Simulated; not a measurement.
# Sc4Se8Ga, PBE: a self-consistent calculation at fixed positions

Program: an electronic-structure code (development build), plane waves with its own PAW datasets. The cell is a known structure type with other elements put in, then strained and with its atoms displaced. It was generated, and needn't be a real material.

## Input

Lengths are in Å, energies in eV and positions fractional. Keys for the starting density, mixing and convergence are left out.

```yaml
crystal:
  lattice:
    - [-0.054864, 5.490421, 5.375313]
    - [5.412213, 0.074189, 5.24626]
    - [5.376432, 5.325586, 0.10997]
  atoms:
    - { symbol: Sc, position: [0.406871, 0.397922, 0.402039] }
    - { symbol: Sc, position: [0.809729, 0.40573, 0.382281] }
    - { symbol: Sc, position: [0.391833, 0.391361, 0.817906] }
    - { symbol: Sc, position: [0.404591, 0.81099, 0.384674] }
    - { symbol: Se, position: [0.637423, 0.62289, 0.649751] }
    - { symbol: Se, position: [0.089521, 0.625131, 0.638655] }
    - { symbol: Se, position: [0.640507, 0.63616, 0.082891] }
    - { symbol: Se, position: [0.626685, 0.087292, 0.646333] }
    - { symbol: Se, position: [0.155885, 0.122626, 0.137996] }
    - { symbol: Se, position: [0.596025, 0.134994, 0.130187] }
    - { symbol: Se, position: [0.141066, 0.132592, 0.595164] }
    - { symbol: Se, position: [0.1459, 0.588417, 0.126146] }
    - { symbol: Ga, position: [0.996007, 0.989984, 0.00624] }
kpoints:
  mp_grid: { grid: [3, 3, 3], shift: [0.5, 0.0, 0.5] }
magnetization:
  spin_polarized: false
scf:
  occupations: { method: fermi_dirac }
  lower_state_search: "off"
hamiltonian:
  pseudopotentials: { kind: paw }
  xc: pbe
basis:
  ecutwfc: 420
```

## Result

- Free energy: -56093.8101 eV per cell, -4314.9085 eV per atom (its zero depends on the PAW datasets)
- Energy extrapolated to zero smearing: -56093.7280 eV per cell
- Valence electrons: 185
- k-points at the start of the run: 14
- Spin: not polarised

Electrons near each atom are the smooth valence density's integral over a sphere (radii in Å: Sc 1.40, Se 1.40, Ga 1.40). The spheres may overlap, only waves up to 11 Å⁻¹ are summed, and the values aren't ionic charges.

| Atom | Electrons |
|---|---|
| Sc 1 | 9.69 |
| Sc 2 | 9.58 |
| Sc 3 | 9.69 |
| Sc 4 | 9.61 |
| Se 5 | 15.03 |
| Se 6 | 15.04 |
| Se 7 | 15.12 |
| Se 8 | 15.07 |
| Se 9 | 15.03 |
| Se 10 | 15.04 |
| Se 11 | 14.97 |
| Se 12 | 15.04 |
| Ga 13 | 11.90 |

Long-wave Fourier components of the smooth valence density, as its integral over the cell times exp(-iG·r), in electrons:

| h k l | d, Å | Re | Im |
|---|---|---|---|
| 1 0 0 | 6.310 | -10.1 | -9.03 |
| 1 1 1 | 6.226 | -7.68 | 7.43 |
| 0 1 0 | 6.107 | -7.65 | -7.52 |
| 0 0 1 | 6.054 | -2.62 | -6.35 |
| 0 1 1 | 5.421 | 6.77 | -0.14 |
| 1 0 1 | 5.366 | 3.55 | 0.48 |
| 1 1 0 | 5.252 | 2.82 | 0.47 |
| 1 -1 0 | 3.846 | 14.1 | -4.01 |
| 2 1 1 | 3.841 | 16.0 | 2.86 |
| 1 1 2 | 3.782 | 14.9 | 6.23 |
| 1 0 -1 | 3.778 | 13.2 | 0.59 |
| 1 2 1 | 3.766 | 14.3 | 1.78 |
| 0 1 -1 | 3.672 | 13.0 | 3.58 |
| 2 0 1 | 3.290 | 13.4 | -6.55 |

This state isn't known to be the ground state.
